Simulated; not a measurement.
# P2LaAu2, PBE: a self-consistent calculation at fixed positions

Program: an electronic-structure code (development build), plane waves with its own PAW datasets. The cell is a known structure type with other elements put in, then strained and with its atoms displaced. It was generated, and needn't be a real material.

## Input

Lengths are in Å, energies in eV and positions fractional. Keys for the starting density, mixing and convergence are left out.

```yaml
crystal:
  lattice:
    - [-0.019858, 4.244781, -0.033683]
    - [4.273129, -0.019858, -0.017029]
    - [2.147102, 2.152945, -5.190002]
  atoms:
    - { symbol: P, position: [0.394938, 0.36162, 0.241848] }
    - { symbol: P, position: [0.619469, 0.658652, 0.754183] }
    - { symbol: La, position: [0.989582, 0.999355, 0.986847] }
    - { symbol: Au, position: [0.851729, 0.238597, 0.484937] }
    - { symbol: Au, position: [0.214284, 0.767, 0.481295] }
kpoints:
  mp_grid: { grid: [5, 5, 4], shift: [0.0, 0.0, 0.0] }
magnetization:
  spin_polarized: false
scf:
  occupations: { method: fermi_dirac }
  lower_state_search: "off"
hamiltonian:
  pseudopotentials: { kind: paw }
  xc: pbe
basis:
  ecutwfc: 420
```

## Result

- Free energy: -34061.2712 eV per cell, -6812.2542 eV per atom (its zero depends on the PAW datasets)
- Energy extrapolated to zero smearing: -34061.2334 eV per cell
- Valence electrons: 59
- k-points at the start of the run: 51
- Spin: not polarised

Electrons near each atom are the smooth valence density's integral over a sphere (radii in Å: P 1.39, La 1.40, Au 1.40). The spheres may overlap, only waves up to 11 Å⁻¹ are summed, and the values aren't ionic charges.

| Atom | Electrons |
|---|---|
| P 1 | 5.08 |
| P 2 | 4.78 |
| La 3 | 8.23 |
| Au 4 | 18.34 |
| Au 5 | 18.23 |

Long-wave Fourier components of the smooth valence density, as its integral over the cell times exp(-iG·r), in electrons:

| h k l | d, Å | Re | Im |
|---|---|---|---|
| 0 0 1 | 5.164 | -23.9 | -2.74 |
| 0 1 1 | 3.960 | -0.95 | 0.54 |
| 1 0 1 | 3.948 | -10.1 | 2.24 |
| 0 1 0 | 3.937 | 5.06 | 0.23 |
| 1 0 0 | 3.904 | 13.1 | -1.85 |
| 1 -1 0 | 3.026 | -12.5 | 4.18 |
| 1 1 1 | 2.997 | -14.4 | 2.89 |
| 1 0 2 | 2.695 | 14.3 | 0.73 |
| 0 1 2 | 2.691 | 5.92 | 0.78 |
| 0 1 -1 | 2.670 | 3.12 | -0.13 |
| 1 0 -1 | 2.653 | -3.41 | 2.49 |
| 1 -1 1 | 2.617 | 20.0 | -1.05 |
| 1 1 2 | 2.611 | 22.3 | 0.42 |
| 1 -1 -1 | 2.604 | 20.7 | -5.25 |

This state isn't known to be the ground state.
